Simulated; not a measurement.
# Pb4Se4, PBE: a self-consistent calculation at fixed positions

Program: an electronic-structure code (development build), plane waves with its own PAW datasets. The cell is a known structure type with other elements put in, then strained and with its atoms displaced. It was generated, and needn't be a real material.

## Input

Lengths are in Å, energies in eV and positions fractional. Keys for the starting density, mixing and convergence are left out.

```yaml
crystal:
  lattice:
    - [-4.057685, 4.215023, 3.64764]
    - [4.060892, -4.129397, 3.552819]
    - [4.066283, 4.137995, -3.549129]
  atoms:
    - { symbol: Pb, position: [0.212125, 0.289572, 0.98865] }
    - { symbol: Pb, position: [0.763524, 0.795315, 0.050603] }
    - { symbol: Pb, position: [0.718727, 0.253428, 0.490607] }
    - { symbol: Pb, position: [0.186267, 0.675689, 0.468584] }
    - { symbol: Se, position: [0.679503, 0.131822, 0.879912] }
    - { symbol: Se, position: [0.199482, 0.338557, 0.498471] }
    - { symbol: Se, position: [0.338808, 0.811368, 0.116976] }
    - { symbol: Se, position: [0.804073, 0.679423, 0.492693] }
kpoints:
  mp_grid: { grid: [3, 4, 3], shift: [0.0, 0.5, 0.0] }
magnetization:
  spin_polarized: false
scf:
  occupations: { method: gaussian, width: 0.0819 }
  lower_state_search: "off"
hamiltonian:
  pseudopotentials: { kind: paw }
  xc: pbe
basis:
  ecutwfc: 420
```

## Result

- Free energy: -69502.9752 eV per cell, -8687.8719 eV per atom (its zero depends on the PAW datasets)
- Energy extrapolated to zero smearing: -69502.9690 eV per cell
- Valence electrons: 120
- k-points at the start of the run: 18
- Spin: not polarised

Electrons near each atom are the smooth valence density's integral over a sphere (radii in Å: Pb 1.40, Se 1.40). The spheres may overlap, only waves up to 11 Å⁻¹ are summed, and the values aren't ionic charges.

| Atom | Electrons |
|---|---|
| Pb 1 | 11.79 |
| Pb 2 | 11.80 |
| Pb 3 | 11.98 |
| Pb 4 | 12.13 |
| Se 5 | 14.85 |
| Se 6 | 15.06 |
| Se 7 | 14.91 |
| Se 8 | 14.98 |

Long-wave Fourier components of the smooth valence density, as its integral over the cell times exp(-iG·r), in electrons:

| h k l | d, Å | Re | Im |
|---|---|---|---|
| 0 0 1 | 5.830 | -8.00 | -6.25 |
| 1 -1 0 | 5.818 | -9.82 | 13.4 |
| 1 0 0 | 5.518 | 1.34 | 1.68 |
| 0 1 0 | 5.391 | -3.48 | 2.20 |
| 0 1 -1 | 5.390 | 7.95 | -1.13 |
| 1 0 -1 | 5.386 | -4.18 | -0.35 |
| 1 -1 1 | 4.176 | -0.54 | 11.1 |
| 1 -1 -1 | 4.064 | 1.60 | 11.6 |
| 1 1 -1 | 3.599 | 13.7 | -4.97 |
| 1 0 1 | 3.332 | -26.0 | -0.45 |
| 2 -1 0 | 3.327 | 35.7 | 0.09 |
| 0 1 1 | 3.275 | 41.0 | 4.23 |
| 0 1 -2 | 3.274 | -35.9 | -1.60 |
| 1 -2 1 | 3.271 | 15.1 | -0.47 |

This state isn't known to be the ground state.
